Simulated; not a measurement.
# Na5SCoO2, r2SCAN: a self-consistent calculation at fixed positions

Program: an electronic-structure code (development build), plane waves with its own PAW datasets. The cell is strained, with displaced atoms. It was generated, and needn't be a real material.

## Input

Lengths are in Å, energies in eV and positions fractional. Keys for the starting density, mixing and convergence are left out.

```yaml
crystal:
  lattice:
    - [4.556493, 0.059993, 0.009562]
    - [0.059993, 4.596471, 0.052093]
    - [0.016753, 0.09127, 8.203035]
  atoms:
    - { symbol: Na, position: [0.992247, 0.008895, 0.498218] }
    - { symbol: S, position: [0.50379, 0.490869, 0.503272] }
    - { symbol: Na, position: [0.98582, 0.495136, 0.250374] }
    - { symbol: Na, position: [0.500201, 0.994317, 0.267495] }
    - { symbol: Na, position: [0.002541, 0.482875, 0.735725] }
    - { symbol: Na, position: [0.504041, 0.999024, 0.742664] }
    - { symbol: Co, position: [0.00168, 0.023016, 0.00614] }
    - { symbol: O, position: [0.995843, 0.999357, 0.225169] }
    - { symbol: O, position: [0.98934, 0.989994, 0.783507] }
kpoints:
  mp_grid: { grid: [4, 4, 3], shift: [0.0, 0.0, 0.5] }
magnetization:
  spin_polarized: false
scf:
  occupations: { method: gaussian, width: 0.1335 }
  lower_state_search: "off"
hamiltonian:
  pseudopotentials: { kind: paw }
  xc: r2scan
basis:
  ecutwfc: 500
```

## Result

- Free energy: -14621.8183 eV per cell, -1624.6465 eV per atom (its zero depends on the PAW datasets)
- Energy extrapolated to zero smearing: -14621.7444 eV per cell
- Valence electrons: 80
- k-points at the start of the run: 26
- Spin: not polarised

Electrons near each atom are the smooth valence density's integral over a sphere (radii in Å: Na 1.40, S 1.32, Co 1.39, O 0.95). The spheres may overlap, only waves up to 11 Å⁻¹ are summed, and the values aren't ionic charges.

| Atom | Electrons |
|---|---|
| Na 1 | 8.36 |
| S 2 | 5.27 |
| Na 3 | 8.37 |
| Na 4 | 8.38 |
| Na 5 | 8.35 |
| Na 6 | 8.38 |
| Co 7 | 17.03 |
| O 8 | 5.69 |
| O 9 | 5.66 |

Long-wave Fourier components of the smooth valence density, as its integral over the cell times exp(-iG·r), in electrons:

| h k l | d, Å | Re | Im |
|---|---|---|---|
| 0 0 1 | 8.201 | 2.29 | -0.65 |
| 0 1 0 | 4.594 | 28.8 | -3.21 |
| 1 0 0 | 4.555 | 28.8 | 1.59 |
| 0 0 2 | 4.101 | -13.5 | -0.91 |
| 0 1 1 | 4.047 | 12.6 | -1.97 |
| 1 0 1 | 3.989 | 13.5 | -1.32 |
| 1 0 -1 | 3.976 | 12.8 | 0.28 |
| 0 1 -1 | 3.971 | 11.7 | -0.66 |
| 1 1 0 | 3.278 | 4.96 | -2.75 |
| 1 -1 0 | 3.193 | 4.71 | 3.23 |
| 0 1 2 | 3.094 | 7.34 | -0.28 |
| 1 1 1 | 3.064 | 5.19 | -2.40 |
| 1 0 2 | 3.053 | 7.73 | -3.08 |
| 1 0 -2 | 3.042 | 7.96 | 1.44 |

This state isn't known to be the ground state.
